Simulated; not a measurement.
# Pd4Hg4, r2SCAN: a self-consistent calculation at fixed positions

Program: an electronic-structure code (development build), plane waves with its own PAW datasets. The cell is a known structure type with other elements put in, then strained and with its atoms displaced. It was generated, and needn't be a real material.

## Input

Lengths are in Å, energies in eV and positions fractional. Keys for the starting density, mixing and convergence are left out.

```yaml
crystal:
  lattice:
    - [6.908696, 0.024362, 0.001404]
    - [0.016469, 4.676351, 0.004718]
    - [0.001131, 0.005619, 5.569478]
  atoms:
    - { symbol: Pd, position: [0.050551, 0.245772, 0.631493] }
    - { symbol: Pd, position: [0.454308, 0.760771, 0.102333] }
    - { symbol: Pd, position: [0.52606, 0.24512, 0.871285] }
    - { symbol: Pd, position: [0.943807, 0.741246, 0.371677] }
    - { symbol: Hg, position: [0.169487, 0.295593, 0.156473] }
    - { symbol: Hg, position: [0.317719, 0.722051, 0.613615] }
    - { symbol: Hg, position: [0.690001, 0.242136, 0.346712] }
    - { symbol: Hg, position: [0.836361, 0.78028, 0.839847] }
kpoints:
  mp_grid: { grid: [3, 4, 3], shift: [0.5, 0.5, 0.5] }
magnetization:
  spin_polarized: false
scf:
  occupations: { method: fermi_dirac }
  lower_state_search: "off"
hamiltonian:
  pseudopotentials: { kind: paw }
  xc: r2scan
basis:
  ecutwfc: 500
```

## Result

- Free energy: -83254.0340 eV per cell, -10406.7543 eV per atom (its zero depends on the PAW datasets)
- Energy extrapolated to zero smearing: -83253.9906 eV per cell
- Valence electrons: 152
- k-points at the start of the run: 18
- Spin: not polarised

Electrons near each atom are the smooth valence density's integral over a sphere (radii in Å: Pd 1.40, Hg 1.40). The spheres may overlap, only waves up to 11 Å⁻¹ are summed, and the values aren't ionic charges.

| Atom | Electrons |
|---|---|
| Pd 1 | 17.15 |
| Pd 2 | 17.13 |
| Pd 3 | 17.13 |
| Pd 4 | 17.17 |
| Hg 5 | 18.53 |
| Hg 6 | 18.51 |
| Hg 7 | 18.50 |
| Hg 8 | 18.52 |

Long-wave Fourier components of the smooth valence density, as its integral over the cell times exp(-iG·r), in electrons:

| h k l | d, Å | Re | Im |
|---|---|---|---|
| 1 0 0 | 6.909 | 3.03 | -1.42 |
| 0 0 1 | 5.569 | -2.18 | -0.47 |
| 0 1 0 | 4.676 | -2.51 | 0.10 |
| 1 0 1 | 4.337 | -21.7 | -0.68 |
| 1 0 -1 | 4.335 | -24.4 | 0.67 |
| 1 1 0 | 3.885 | -2.23 | 8.85 |
| 1 -1 0 | 3.860 | -0.70 | 8.27 |
| 0 1 1 | 3.585 | -5.43 | 2.64 |
| 0 1 -1 | 3.578 | 9.31 | -5.28 |
| 2 0 0 | 3.454 | 10.1 | 5.03 |
| 1 1 1 | 3.189 | -22.2 | 2.92 |
| 1 1 -1 | 3.184 | -17.3 | 0.03 |
| 1 -1 -1 | 3.175 | 14.7 | -6.40 |
| 1 -1 1 | 3.170 | 18.5 | 7.85 |

This state isn't known to be the ground state.
